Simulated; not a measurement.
# Co2, PBE: a self-consistent calculation at fixed positions

Program: an electronic-structure code (development build), plane waves with its own PAW datasets. The cell is a known structure type with other elements put in, at an estimated volume. It was generated, and needn't be a real material.

## Input

Lengths are in Å, energies in eV and positions fractional. Keys for the starting density, mixing and convergence are left out.

```yaml
crystal:
  lattice:
    - [2.45576885, 0.0, 0.0]
    - [0.0, 2.45576885, 0.0]
    - [0.0, 0.0, 3.47298162]
  atoms:
    - { symbol: Co, position: [0.0, 0.0, 0.0], spin: 1.86, spin_axis: [0.11465, -0.97038, 0.21266] }
    - { symbol: Co, position: [0.5, 0.5, 0.5], spin: 1.86, spin_axis: [0.19023, -0.90454, -0.3816] }
kpoints:
  mp_grid: { grid: [7, 7, 5], shift: [0.5, 0.5, 0.5] }
magnetization:
  noncollinear: true
  spin_orbit: false
scf:
  occupations: { method: fermi_dirac }
hamiltonian:
  pseudopotentials: { kind: paw }
  xc: pbe
basis:
  ecutwfc: 420
```

## Result

The moments were held by a constraint that the input above leaves out: spin_locking {"lock_directions": true}.

- Free energy: -10252.2314 eV per cell, -5126.1157 eV per atom (its zero depends on the PAW datasets)
- Energy extrapolated to zero smearing: -10252.1924 eV per cell
- Valence electrons: 34
- k-points at the start of the run: 30
- Spin: spinor wavefunctions
- Total spin moment of the cell: about (0.5, -3.0, -0.3) μB

Electrons near each atom are the smooth valence density's integral over a sphere (radii in Å: Co 1.39). The spheres may overlap, only waves up to 11 Å⁻¹ are summed, and the values aren't ionic charges. The spin moments are the program's own, under a smooth weight round each atom that overlaps its neighbours', so an atom can show some of a neighbour's spin and they needn't add up to the total.

| Atom | Electrons | Spin moment (x, y, z), μB |
|---|---|---|
| Co 1 | 17.28 | 0.18, -1.55, 0.32 |
| Co 2 | 17.28 | 0.30, -1.45, -0.59 |

Long-wave Fourier components of the smooth valence density, as its integral over the cell times exp(-iG·r), in electrons:

| h k l | d, Å | Re | Im |
|---|---|---|---|
| 0 1 1 | 2.005 | 19.1 | 0.00 |
| 0 1 -1 | 2.005 | 19.1 | 0.00 |
| 1 0 1 | 2.005 | 19.1 | 0.00 |
| 1 0 -1 | 2.005 | 19.1 | 0.00 |
| 0 0 2 | 1.736 | 16.7 | 0.00 |
| 1 1 0 | 1.736 | 16.7 | 0.00 |
| 1 -1 0 | 1.736 | 16.7 | 0.00 |
| 1 1 2 | 1.228 | 10.6 | 0.00 |
| 1 1 -2 | 1.228 | 10.6 | 0.00 |
| 1 -1 2 | 1.228 | 10.6 | 0.00 |
| 1 -1 -2 | 1.228 | 10.6 | 0.00 |
| 0 2 0 | 1.228 | 10.6 | 0.00 |
| 2 0 0 | 1.228 | 10.6 | 0.00 |
| 0 1 3 | 1.047 | 7.73 | 0.00 |
